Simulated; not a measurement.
# LaNb3Se7, a composed functional: a self-consistent calculation at fixed positions

Program: an electronic-structure code (development build), plane waves with its own PAW datasets. The cell is a known structure type with other elements put in, then strained and with its atoms displaced. It was generated, and needn't be a real material.

## Input

Lengths are in Å, energies in eV and positions fractional. Keys for the starting density, mixing and convergence are left out.

```yaml
crystal:
  lattice:
    - [-0.046523, 5.514527, 0.013009]
    - [5.979072, -2.796482, 4.514161]
    - [5.954256, 2.696695, -4.542531]
  atoms:
    - { symbol: La, position: [0.96731, 0.966042, 0.026103] }
    - { symbol: Nb, position: [0.372556, 0.625788, 0.835223] }
    - { symbol: Nb, position: [0.468736, 0.173691, 0.350195] }
    - { symbol: Nb, position: [0.095199, 0.580079, 0.395098] }
    - { symbol: Se, position: [0.736435, 0.790741, 0.384788] }
    - { symbol: Se, position: [0.705734, 0.575065, 0.198186] }
    - { symbol: Se, position: [0.002328, 0.26872, 0.217947] }
    - { symbol: Se, position: [0.032372, 0.79359, 0.727044] }
    - { symbol: Se, position: [0.473229, 0.289934, 0.712478] }
    - { symbol: Se, position: [0.078813, 0.313776, 0.710757] }
    - { symbol: Se, position: [0.4535, 0.942074, 0.041999] }
kpoints:
  mp_grid: { grid: [4, 3, 3], shift: [0.0, 0.0, 0.5] }
magnetization:
  spin_polarized: false
scf:
  occupations: { method: fermi_dirac }
  lower_state_search: "off"
hamiltonian:
  pseudopotentials: { kind: paw }
  xc:
    exchange: { pbe: { weight: 1.0, kappa: 0.819, mu: 0.2236 } }
    correlation: lda
basis:
  ecutwfc: 420
```

## Result

- Free energy: -58689.5150 eV per cell, -5335.4105 eV per atom (its zero depends on the PAW datasets)
- Energy extrapolated to zero smearing: -58689.2280 eV per cell
- Valence electrons: 162
- k-points at the start of the run: 19
- Spin: not polarised

Electrons near each atom are the smooth valence density's integral over a sphere (radii in Å: La 1.40, Nb 1.40, Se 1.40). The spheres may overlap, only waves up to 11 Å⁻¹ are summed, and the values aren't ionic charges.

| Atom | Electrons |
|---|---|
| La 1 | 8.43 |
| Nb 2 | 10.86 |
| Nb 3 | 10.98 |
| Nb 4 | 10.88 |
| Se 5 | 15.12 |
| Se 6 | 15.07 |
| Se 7 | 15.05 |
| Se 8 | 14.97 |
| Se 9 | 15.10 |
| Se 10 | 15.10 |
| Se 11 | 15.15 |

Long-wave Fourier components of the smooth valence density, as its integral over the cell times exp(-iG·r), in electrons:

| h k l | d, Å | Re | Im |
|---|---|---|---|
| 0 0 1 | 7.237 | 0.77 | -6.63 |
| 0 1 0 | 7.204 | -6.65 | 3.30 |
| 0 1 1 | 5.966 | 20.5 | 2.14 |
| 1 -1 0 | 5.038 | 9.33 | -2.12 |
| 1 0 1 | 4.974 | 23.7 | -2.05 |
| 1 0 0 | 4.721 | 6.23 | -1.73 |
| 1 -1 1 | 4.702 | -1.42 | 10.1 |
| 0 1 -1 | 4.535 | 9.44 | 7.10 |
| 1 -1 -1 | 3.733 | -11.3 | 5.37 |
| 1 -2 0 | 3.714 | -16.8 | -13.0 |
| 1 1 1 | 3.672 | -14.4 | -0.78 |
| 1 0 2 | 3.672 | -17.1 | -6.82 |
| 0 1 2 | 3.649 | 9.01 | 19.6 |
| 0 2 1 | 3.636 | 3.84 | -15.2 |

This state isn't known to be the ground state.
